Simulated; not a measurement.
# Se10La4, a composed functional: a self-consistent calculation at fixed positions

Program: an electronic-structure code (development build), plane waves with its own PAW datasets. The cell is a known structure type with other elements put in, at an estimated volume, with no exact symmetry. It was generated, and needn't be a real material.

## Input

Lengths are in Å, energies in eV and positions fractional. Keys for the starting density, mixing and convergence are left out.

```yaml
crystal:
  lattice:
    - [7.56739357, 0.10883568, 0.1360608]
    - [0.05860375, 4.10479101, -0.07762663]
    - [-0.12806503, -0.25030779, 12.88899938]
  atoms:
    - { symbol: Se, position: [0.350797, 0.243631, 0.883369] }
    - { symbol: Se, position: [0.655021, 0.754961, 0.116264] }
    - { symbol: Se, position: [0.853469, 0.247009, 0.929701] }
    - { symbol: Se, position: [0.147899, 0.748597, 0.073521] }
    - { symbol: La, position: [0.920494, 0.24684, 0.158877] }
    - { symbol: La, position: [0.080868, 0.762893, 0.838724] }
    - { symbol: La, position: [0.430916, 0.231022, 0.662285] }
    - { symbol: La, position: [0.575989, 0.75229, 0.336156] }
    - { symbol: Se, position: [0.323147, 0.250414, 0.268153] }
    - { symbol: Se, position: [0.679572, 0.752548, 0.734219] }
    - { symbol: Se, position: [0.045902, 0.247834, 0.673419] }
    - { symbol: Se, position: [0.966102, 0.755324, 0.325859] }
    - { symbol: Se, position: [0.682947, 0.26306, 0.483765] }
    - { symbol: Se, position: [0.322959, 0.754706, 0.504483] }
kpoints:
  mp_grid: { grid: [3, 5, 2], shift: [0.0, 0.0, 0.5] }
magnetization:
  spin_polarized: false
scf:
  occupations: { method: fermi_dirac }
  lower_state_search: "off"
hamiltonian:
  pseudopotentials: { kind: paw }
  xc:
    exchange: { pbe: { weight: 1.0, kappa: 1.024, mu: 0.138 } }
    correlation: { pbe: { weight: 1.0, beta: 0.0493 } }
basis:
  ecutwfc: 420
```

## Result

- Free energy: -79040.9004 eV per cell, -5645.7786 eV per atom (its zero depends on the PAW datasets)
- Energy extrapolated to zero smearing: -79040.6298 eV per cell
- Valence electrons: 204
- k-points at the start of the run: 15
- Spin: not polarised

Electrons near each atom are the smooth valence density's integral over a sphere (radii in Å: Se 1.40, La 1.40). The spheres may overlap, only waves up to 11 Å⁻¹ are summed, and the values aren't ionic charges.

| Atom | Electrons |
|---|---|
| Se 1 | 14.92 |
| Se 2 | 14.94 |
| Se 3 | 14.87 |
| Se 4 | 14.86 |
| La 5 | 8.29 |
| La 6 | 8.28 |
| La 7 | 8.28 |
| La 8 | 8.31 |
| Se 9 | 14.80 |
| Se 10 | 14.82 |
| Se 11 | 14.91 |
| Se 12 | 14.87 |
| Se 13 | 14.88 |
| Se 14 | 14.87 |

Long-wave Fourier components of the smooth valence density, as its integral over the cell times exp(-iG·r), in electrons:

| h k l | d, Å | Re | Im |
|---|---|---|---|
| 0 0 1 | 12.882 | 2.82 | -1.38 |
| 1 0 0 | 7.566 | 3.55 | -0.21 |
| 1 0 1 | 6.549 | 21.1 | 0.57 |
| 1 0 -1 | 6.499 | 18.7 | 0.79 |
| 0 0 2 | 6.441 | -10.2 | 1.93 |
| 1 0 2 | 4.926 | -3.85 | -0.72 |
| 1 0 -2 | 4.883 | -8.32 | 2.04 |
| 0 0 3 | 4.294 | -1.08 | -3.19 |
| 0 1 0 | 4.101 | 2.62 | 0.06 |
| 0 1 -1 | 3.952 | -22.8 | -1.20 |
| 0 1 1 | 3.865 | 24.7 | 1.16 |
| 2 0 0 | 3.783 | -11.5 | -0.80 |
| 1 0 3 | 3.749 | 45.2 | 0.21 |
| 1 0 -3 | 3.720 | -0.11 | -0.82 |

This state isn't known to be the ground state.
